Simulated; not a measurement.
# ErAs, PBE: a self-consistent calculation at fixed positions

Program: an electronic-structure code (development build), plane waves with its own PAW datasets. The cell is a known structure type with other elements put in, at an estimated volume. It was generated, and needn't be a real material.

## Input

Lengths are in Å, energies in eV and positions fractional. Keys for the starting density, mixing and convergence are left out.

```yaml
crystal:
  lattice:
    - [0.0, 2.903558, 2.903558]
    - [2.903558, 0.0, 2.903558]
    - [2.903558, 2.903558, 0.0]
  atoms:
    - { symbol: Er, position: [0.0, 0.0, 0.0] }
    - { symbol: As, position: [0.5, 0.5, 0.5] }
kpoints:
  mp_grid: { grid: [5, 5, 5], shift: [0.0, 0.0, 0.0] }
magnetization:
  spin_polarized: false
scf:
  occupations: { method: gaussian, width: 0.0304 }
  lower_state_search: "off"
hamiltonian:
  pseudopotentials: { kind: paw }
  xc: pbe
basis:
  ecutwfc: 420
```

## Result

- Free energy: -16944.4084 eV per cell, -8472.2042 eV per atom (its zero depends on the PAW datasets)
- Energy extrapolated to zero smearing: -16944.4016 eV per cell
- Valence electrons: 37
- k-points at the start of the run: 10
- Spin: not polarised

Electrons near each atom are the smooth valence density's integral over a sphere (radii in Å: Er 1.40, As 1.40). The spheres may overlap, only waves up to 11 Å⁻¹ are summed, and the values aren't ionic charges.

| Atom | Electrons |
|---|---|
| Er 1 | 19.96 |
| As 2 | 14.15 |

Long-wave Fourier components of the smooth valence density, as its integral over the cell times exp(-iG·r), in electrons:

| h k l | d, Å | Re | Im |
|---|---|---|---|
| 0 0 1 | 3.353 | 4.68 | 0.00 |
| 0 1 0 | 3.353 | 4.68 | 0.00 |
| 1 0 0 | 3.353 | 4.68 | 0.00 |
| 1 1 1 | 3.353 | 4.68 | 0.00 |
| 0 1 1 | 2.904 | 24.1 | 0.00 |
| 1 0 1 | 2.904 | 24.1 | 0.00 |
| 1 1 0 | 2.904 | 24.1 | 0.00 |
| 0 1 -1 | 2.053 | 17.9 | 0.00 |
| 1 0 -1 | 2.053 | 17.9 | 0.00 |
| 1 1 2 | 2.053 | 17.9 | 0.00 |
| 1 -1 0 | 2.053 | 17.9 | 0.00 |
| 1 2 1 | 2.053 | 17.9 | 0.00 |
| 2 1 1 | 2.053 | 17.9 | 0.00 |
| 0 1 2 | 1.751 | 2.53 | 0.00 |

This state isn't known to be the ground state.
